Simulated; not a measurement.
# O6NdNbBa2, a composed functional: a self-consistent calculation at fixed positions

Program: an electronic-structure code (development build), plane waves with its own PAW datasets. The cell is a slab in vacuum. It was generated, and needn't be a real material.

## Input

Lengths are in Å, energies in eV and positions fractional. Keys for the starting density, mixing and convergence are left out.

```yaml
crystal:
  lattice:
    - [6.071873, 0.0, 0.0]
    - [-3.002383, -5.268544, 0.0]
    - [0.0, 0.0, 21.13972176]
  atoms:
    - { symbol: O, position: [0.345337, 0.958858, 0.5420599] }
    - { symbol: O, position: [0.988073, 0.587204, 0.5354751] }
    - { symbol: O, position: [0.833408, 0.696295, 0.40423579] }
    - { symbol: O, position: [0.231566, 0.204284, 0.41790976] }
    - { symbol: Nd, position: [0.629875, 0.40614, 0.46329355] }
    - { symbol: O, position: [0.490613, 0.589895, 0.54544421] }
    - { symbol: O, position: [0.711466, 0.097218, 0.40455699] }
    - { symbol: Nb, position: [0.300918, 0.669103, 0.59791335] }
    - { symbol: Ba, position: [0.306163, 0.690756, 0.40208666] }
    - { symbol: Ba, position: [0.926167, 0.006372, 0.52302485] }
kpoints:
  mp_grid: { grid: [4, 4, 1], shift: [0.0, 0.0, 0.0] }
magnetization:
  spin_polarized: false
scf:
  occupations: { method: fermi_dirac }
  lower_state_search: "off"
hamiltonian:
  pseudopotentials: { kind: paw }
  xc:
    exchange: { pbe: { weight: 1.0, kappa: 1.209, mu: 0.2065 } }
    correlation: pbe
efield:
  axis: 3
  dipole_correction: true
basis:
  ecutwfc: 420
```

## Result

- Free energy: -27162.9670 eV per cell, -2716.2967 eV per atom (its zero depends on the PAW datasets)
- Energy extrapolated to zero smearing: -27162.6763 eV per cell
- Valence electrons: 83
- k-points at the start of the run: 10
- Spin: not polarised

Electrons near each atom are the smooth valence density's integral over a sphere (radii in Å: O 0.95, Nd 1.40, Nb 1.40, Ba 1.40). The spheres may overlap, only waves up to 11 Å⁻¹ are summed, and the values aren't ionic charges.

| Atom | Electrons |
|---|---|
| O 1 | 5.54 |
| O 2 | 5.55 |
| O 3 | 5.56 |
| O 4 | 5.47 |
| Nd 5 | 11.77 |
| O 6 | 5.72 |
| O 7 | 5.46 |
| Nb 8 | 11.58 |
| Ba 9 | 7.36 |
| Ba 10 | 7.38 |

Long-wave Fourier components of the smooth valence density, as its integral over the cell times exp(-iG·r), in electrons:

| h k l | d, Å | Re | Im |
|---|---|---|---|
| 0 0 1 | 21.140 | -73.8 | -5.20 |
| 0 0 2 | 10.570 | 50.0 | 7.85 |
| 0 0 3 | 7.047 | -21.0 | -6.29 |
| 0 0 4 | 5.285 | -3.52 | 0.76 |
| 1 0 0 | 5.275 | -7.63 | -4.67 |
| 0 1 0 | 5.269 | -8.82 | 12.6 |
| 1 -1 0 | 5.246 | -3.52 | -0.60 |
| 1 0 1 | 5.118 | 14.1 | 2.58 |
| 1 0 -1 | 5.118 | -0.91 | 3.46 |
| 0 1 1 | 5.112 | 1.73 | -11.9 |
| 0 1 -1 | 5.112 | 14.0 | -8.17 |
| 1 -1 1 | 5.092 | -2.47 | -1.78 |
| 1 -1 -1 | 5.092 | 6.55 | 6.21 |
| 1 0 2 | 4.720 | -16.4 | 1.43 |

This state isn't known to be the ground state.
